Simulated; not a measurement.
# Bi2IO4LuRh, a composed functional: a self-consistent calculation at fixed positions

Program: an electronic-structure code (development build), plane waves with its own PAW datasets. The cell is a crystal's, with a point defect. It was generated, and needn't be a real material.

## Input

Lengths are in Å, energies in eV and positions fractional. Keys for the starting density, mixing and convergence are left out.

```yaml
crystal:
  lattice:
    - [4.045613, 0.012749, 0.02045]
    - [0.012749, 3.987825, 0.010707]
    - [0.050416, 0.026396, 9.914005]
  atoms:
    - { symbol: Bi, position: [0.450725, 0.511017, 0.747845] }
    - { symbol: Bi, position: [0.436597, 0.513139, 0.249299] }
    - { symbol: I, position: [0.069784, 0.973236, 0.489523] }
    - { symbol: O, position: [0.486768, 0.967375, 0.861888] }
    - { symbol: O, position: [0.001594, 0.515839, 0.881245] }
    - { symbol: O, position: [0.53178, 0.986666, 0.128668] }
    - { symbol: O, position: [0.060852, 0.517311, 0.14369] }
    - { symbol: Lu, position: [0.015299, 0.988556, 0.012651] }
    - { symbol: Rh, position: [0.144685, 0.050455, 0.723189] }
kpoints:
  mp_grid: { grid: [5, 5, 2], shift: [0.0, 0.0, 0.5] }
magnetization:
  spin_polarized: false
scf:
  occupations: { method: fermi_dirac }
  lower_state_search: "off"
hamiltonian:
  pseudopotentials: { kind: paw }
  xc: { exchange: r2scan, correlation: pbesol }
basis:
  ecutwfc: 500
```

## Result

- Free energy: -55847.8180 eV per cell, -6205.3131 eV per atom (its zero depends on the PAW datasets)
- Energy extrapolated to zero smearing: -55847.7628 eV per cell
- Valence electrons: 113
- k-points at the start of the run: 25
- Spin: not polarised

Electrons near each atom are the smooth valence density's integral over a sphere (radii in Å: Bi 1.40, I 1.40, O 0.95, Lu 1.40, Rh 1.40). The spheres may overlap, only waves up to 11 Å⁻¹ are summed, and the values aren't ionic charges.

| Atom | Electrons |
|---|---|
| Bi 1 | 13.15 |
| Bi 2 | 12.98 |
| I 3 | 15.28 |
| O 4 | 5.78 |
| O 5 | 5.69 |
| O 6 | 5.71 |
| O 7 | 5.87 |
| Lu 8 | 22.83 |
| Rh 9 | 17.08 |

Long-wave Fourier components of the smooth valence density, as its integral over the cell times exp(-iG·r), in electrons:

| h k l | d, Å | Re | Im |
|---|---|---|---|
| 0 0 1 | 9.914 | 20.7 | 12.7 |
| 0 0 2 | 4.957 | -3.54 | -6.63 |
| 1 0 0 | 4.045 | 19.8 | -25.8 |
| 0 1 0 | 3.988 | 24.2 | 3.50 |
| 1 0 1 | 3.759 | 15.3 | 8.68 |
| 1 0 -1 | 3.732 | -1.11 | -0.41 |
| 0 1 1 | 3.706 | 9.16 | 11.8 |
| 0 1 -1 | 3.693 | 1.52 | -8.27 |
| 0 0 3 | 3.304 | -2.08 | -15.7 |
| 1 0 2 | 3.150 | 33.0 | 5.14 |
| 1 0 -2 | 3.119 | 39.0 | 11.2 |
| 0 1 2 | 3.115 | 31.9 | -0.16 |
| 0 1 -2 | 3.099 | 35.1 | 9.78 |
| 1 1 0 | 2.849 | 26.7 | -6.84 |

This state isn't known to be the ground state.
